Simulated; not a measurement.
# C4O8, r2SCAN: a self-consistent calculation at fixed positions

Program: an electronic-structure code (development build), plane waves with its own PAW datasets. The cell is strained, with displaced atoms. It was generated, and needn't be a real material.

## Input

Lengths are in Å, energies in eV and positions fractional. Keys for the starting density, mixing and convergence are left out.

```yaml
crystal:
  lattice:
    - [5.56205563, -0.01393376, 0.00468028]
    - [-0.01393376, 5.57744831, 0.00346318]
    - [0.00468028, 0.00346318, 5.52181606]
  atoms:
    - { symbol: C, position: [0.00748445, 0.00112888, 0.0093133] }
    - { symbol: C, position: [0.48595181, 0.00773373, 0.50073581] }
    - { symbol: C, position: [0.51224498, 0.48575471, 0.99404546] }
    - { symbol: C, position: [0.98087077, 0.51211036, 0.51135082] }
    - { symbol: O, position: [0.10752744, 0.09548023, 0.09953353] }
    - { symbol: O, position: [0.40056499, 0.89695155, 0.60442349] }
    - { symbol: O, position: [0.61151048, 0.37671302, 0.87874683] }
    - { symbol: O, position: [0.90138571, 0.61385634, 0.37049769] }
    - { symbol: O, position: [0.87509827, 0.88017494, 0.89399317] }
    - { symbol: O, position: [0.61189468, 0.10481885, 0.39871545] }
    - { symbol: O, position: [0.40227428, 0.62209118, 0.11554273] }
    - { symbol: O, position: [0.11802137, 0.38918318, 0.61965104] }
kpoints:
  mp_grid: { grid: [3, 3, 3], shift: [0.5, 0.0, 0.5] }
magnetization:
  spin_polarized: false
scf:
  occupations: { method: fermi_dirac }
  lower_state_search: "off"
hamiltonian:
  pseudopotentials: { kind: paw }
  xc: r2scan
basis:
  ecutwfc: 500
```

## Result

- Free energy: -5538.9368 eV per cell, -461.5781 eV per atom (its zero depends on the PAW datasets)
- Energy extrapolated to zero smearing: -5538.9368 eV per cell
- Valence electrons: 64
- k-points at the start of the run: 14
- Spin: not polarised

Electrons near each atom are the smooth valence density's integral over a sphere (radii in Å: C 1.06, O 0.95). The spheres may overlap, only waves up to 11 Å⁻¹ are summed, and the values aren't ionic charges.

| Atom | Electrons |
|---|---|
| C 1 | 7.42 |
| C 2 | 7.90 |
| C 3 | 6.58 |
| C 4 | 6.44 |
| O 5 | 6.60 |
| O 6 | 6.50 |
| O 7 | 6.29 |
| O 8 | 6.24 |
| O 9 | 6.04 |
| O 10 | 6.33 |
| O 11 | 6.00 |
| O 12 | 5.99 |

Long-wave Fourier components of the smooth valence density, as its integral over the cell times exp(-iG·r), in electrons:

| h k l | d, Å | Re | Im |
|---|---|---|---|
| 0 1 0 | 5.577 | 1.12 | 0.54 |
| 1 0 0 | 5.562 | -0.68 | 0.88 |
| 0 0 1 | 5.522 | 0.30 | 0.39 |
| 1 -1 0 | 3.948 | -0.44 | -1.03 |
| 1 1 0 | 3.929 | -0.95 | 0.52 |
| 0 1 1 | 3.926 | 1.78 | 0.09 |
| 1 0 1 | 3.922 | 1.01 | 0.05 |
| 0 1 -1 | 3.922 | -1.86 | 0.84 |
| 1 0 -1 | 3.915 | 1.08 | 1.26 |
| 1 -1 1 | 3.212 | 25.2 | -0.43 |
| 1 -1 -1 | 3.211 | 26.0 | -0.27 |
| 1 1 1 | 3.204 | 24.3 | -1.47 |
| 1 1 -1 | 3.198 | 25.4 | 0.05 |
| 0 2 0 | 2.789 | 13.2 | 0.07 |

This state isn't known to be the ground state.
